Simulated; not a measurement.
# Ta2Pd2F8, PBE: a self-consistent calculation at fixed positions

Program: an electronic-structure code (development build), plane waves with its own PAW datasets. The cell is a known structure type with other elements put in, at an estimated volume. It was generated, and needn't be a real material.

## Input

Lengths are in Å, energies in eV and positions fractional. Keys for the starting density, mixing and convergence are left out.

```yaml
crystal:
  lattice:
    - [0.0, 5.234089, 0.0]
    - [5.234089, 0.0, 0.0]
    - [2.617045, 2.617045, -5.022857]
  atoms:
    - { symbol: Ta, position: [0.25, 0.25, 0.5] }
    - { symbol: Ta, position: [0.75, 0.75, 0.5] }
    - { symbol: Pd, position: [0.5, 0.0, 0.0] }
    - { symbol: Pd, position: [0.0, 0.5, 0.0] }
    - { symbol: F, position: [0.8038, 0.3038, 0.7438] }
    - { symbol: F, position: [0.3038, 0.4524, 0.7438] }
    - { symbol: F, position: [0.4524, 0.9524, 0.7438] }
    - { symbol: F, position: [0.9524, 0.8038, 0.7438] }
    - { symbol: F, position: [0.6962, 0.5476, 0.2562] }
    - { symbol: F, position: [0.1962, 0.6962, 0.2562] }
    - { symbol: F, position: [0.0476, 0.1962, 0.2562] }
    - { symbol: F, position: [0.5476, 0.0476, 0.2562] }
kpoints:
  mp_grid: { grid: [4, 4, 4], shift: [0.0, 0.0, 0.5] }
magnetization:
  spin_polarized: false
scf:
  occupations: { method: fermi_dirac, width: 0.0837 }
  lower_state_search: "off"
hamiltonian:
  pseudopotentials: { kind: paw }
  xc: pbe
basis:
  ecutwfc: 420
```

## Result

- Free energy: -40264.7799 eV per cell, -3355.3983 eV per atom (its zero depends on the PAW datasets)
- Energy extrapolated to zero smearing: -40264.6248 eV per cell
- Valence electrons: 118
- k-points at the start of the run: 11
- Spin: not polarised

Electrons near each atom are the smooth valence density's integral over a sphere (radii in Å: Ta 1.40, Pd 1.40, F 0.96). The spheres may overlap, only waves up to 11 Å⁻¹ are summed, and the values aren't ionic charges.

| Atom | Electrons |
|---|---|
| Ta 1 | 10.97 |
| Ta 2 | 10.97 |
| Pd 3 | 18.69 |
| Pd 4 | 18.69 |
| F 5 | 6.82 |
| F 6 | 6.82 |
| F 7 | 6.82 |
| F 8 | 6.82 |
| F 9 | 6.82 |
| F 10 | 6.82 |
| F 11 | 6.82 |
| F 12 | 6.82 |

Long-wave Fourier components of the smooth valence density, as its integral over the cell times exp(-iG·r), in electrons:

| h k l | d, Å | Re | Im |
|---|---|---|---|
| 0 0 1 | 5.023 | 9.07 | 0.00 |
| 1 -1 0 | 3.701 | -20.1 | 0.00 |
| 1 1 1 | 3.701 | -20.1 | 0.00 |
| 1 1 0 | 2.980 | -35.7 | 0.00 |
| 1 1 2 | 2.980 | -35.7 | 0.00 |
| 1 -1 1 | 2.980 | -35.7 | 0.00 |
| 1 -1 -1 | 2.980 | -35.7 | 0.00 |
| 0 2 1 | 2.617 | 8.14 | 0.00 |
| 2 0 1 | 2.617 | 8.14 | 0.00 |
| 0 0 2 | 2.511 | -8.26 | 0.00 |
| 0 2 0 | 2.321 | 9.76 | 0.00 |
| 0 2 2 | 2.321 | 9.76 | 0.00 |
| 2 0 0 | 2.321 | 9.76 | 0.00 |
| 2 0 2 | 2.321 | 9.76 | 0.00 |

This state isn't known to be the ground state.
